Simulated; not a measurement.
# O8Ag2H2Ti2, a composed functional: a self-consistent calculation at fixed positions

Program: an electronic-structure code (development build), plane waves with its own PAW datasets. The cell is a known structure type with other elements put in, at an estimated volume. It was generated, and needn't be a real material.

## Input

Lengths are in Å, energies in eV and positions fractional. Keys for the starting density, mixing and convergence are left out.

```yaml
crystal:
  lattice:
    - [3.439584, 0.0, 0.0]
    - [0.0, 3.439584, 0.0]
    - [0.0, 0.0, 12.185685]
  atoms:
    - { symbol: O, position: [0.0, 0.0, 0.241] }
    - { symbol: O, position: [0.5, 0.5, 0.241] }
    - { symbol: O, position: [0.5, 0.5, 0.759] }
    - { symbol: O, position: [0.0, 0.0, 0.759] }
    - { symbol: Ag, position: [0.0, 0.5, 0.5806] }
    - { symbol: Ag, position: [0.5, 0.0, 0.4194] }
    - { symbol: H, position: [0.0, 0.5, 0.8908] }
    - { symbol: H, position: [0.5, 0.0, 0.1092] }
    - { symbol: Ti, position: [0.0, 0.5, 0.276] }
    - { symbol: Ti, position: [0.5, 0.0, 0.724] }
    - { symbol: O, position: [0.0, 0.5, 0.077] }
    - { symbol: O, position: [0.5, 0.0, 0.923] }
    - { symbol: O, position: [0.0, 0.5, 0.404] }
    - { symbol: O, position: [0.5, 0.0, 0.596] }
kpoints:
  mp_grid: { grid: [5, 5, 2], shift: [0.0, 0.0, 0.5] }
magnetization:
  spin_polarized: false
scf:
  occupations: { method: methfessel_paxton, width: 0.0108 }
  lower_state_search: "off"
hamiltonian:
  pseudopotentials: { kind: paw }
  xc: { exchange: r2scan, correlation: pbesol }
basis:
  ecutwfc: 500
```

## Result

- Free energy: -24812.3956 eV per cell, -1772.3140 eV per atom (its zero depends on the PAW datasets)
- Energy extrapolated to zero smearing: -24812.3955 eV per cell
- Valence electrons: 112
- k-points at the start of the run: 6
- Spin: not polarised

Electrons near each atom are the smooth valence density's integral over a sphere (radii in Å: O 0.95, Ag 1.40, H 0.66, Ti 1.40). The spheres may overlap, only waves up to 11 Å⁻¹ are summed, and the values aren't ionic charges.

| Atom | Electrons |
|---|---|
| O 1 | 5.83 |
| O 2 | 5.83 |
| O 3 | 5.83 |
| O 4 | 5.83 |
| Ag 5 | 18.05 |
| Ag 6 | 18.05 |
| H 7 | 0.24 |
| H 8 | 0.24 |
| Ti 9 | 14.64 |
| Ti 10 | 14.64 |
| O 11 | 5.18 |
| O 12 | 5.18 |
| O 13 | 6.00 |
| O 14 | 6.00 |

Long-wave Fourier components of the smooth valence density, as its integral over the cell times exp(-iG·r), in electrons:

| h k l | d, Å | Re | Im |
|---|---|---|---|
| 0 0 1 | 12.186 | -32.4 | 0.00 |
| 0 0 2 | 6.093 | -13.2 | 0.00 |
| 0 0 3 | 4.062 | 6.47 | 0.00 |
| 0 1 1 | 3.310 | 0.00 | 11.3 |
| 0 1 -1 | 3.310 | 0.00 | -11.3 |
| 1 0 1 | 3.310 | 0.00 | -11.3 |
| 1 0 -1 | 3.310 | 0.00 | 11.3 |
| 0 0 4 | 3.046 | 7.58 | 0.00 |
| 0 1 2 | 2.995 | 0.00 | 14.7 |
| 0 1 -2 | 2.995 | 0.00 | -14.7 |
| 1 0 2 | 2.995 | 0.00 | -14.7 |
| 1 0 -2 | 2.995 | 0.00 | 14.7 |
| 0 1 3 | 2.625 | 0.00 | -19.1 |
| 0 1 -3 | 2.625 | 0.00 | 19.1 |

This state isn't known to be the ground state.
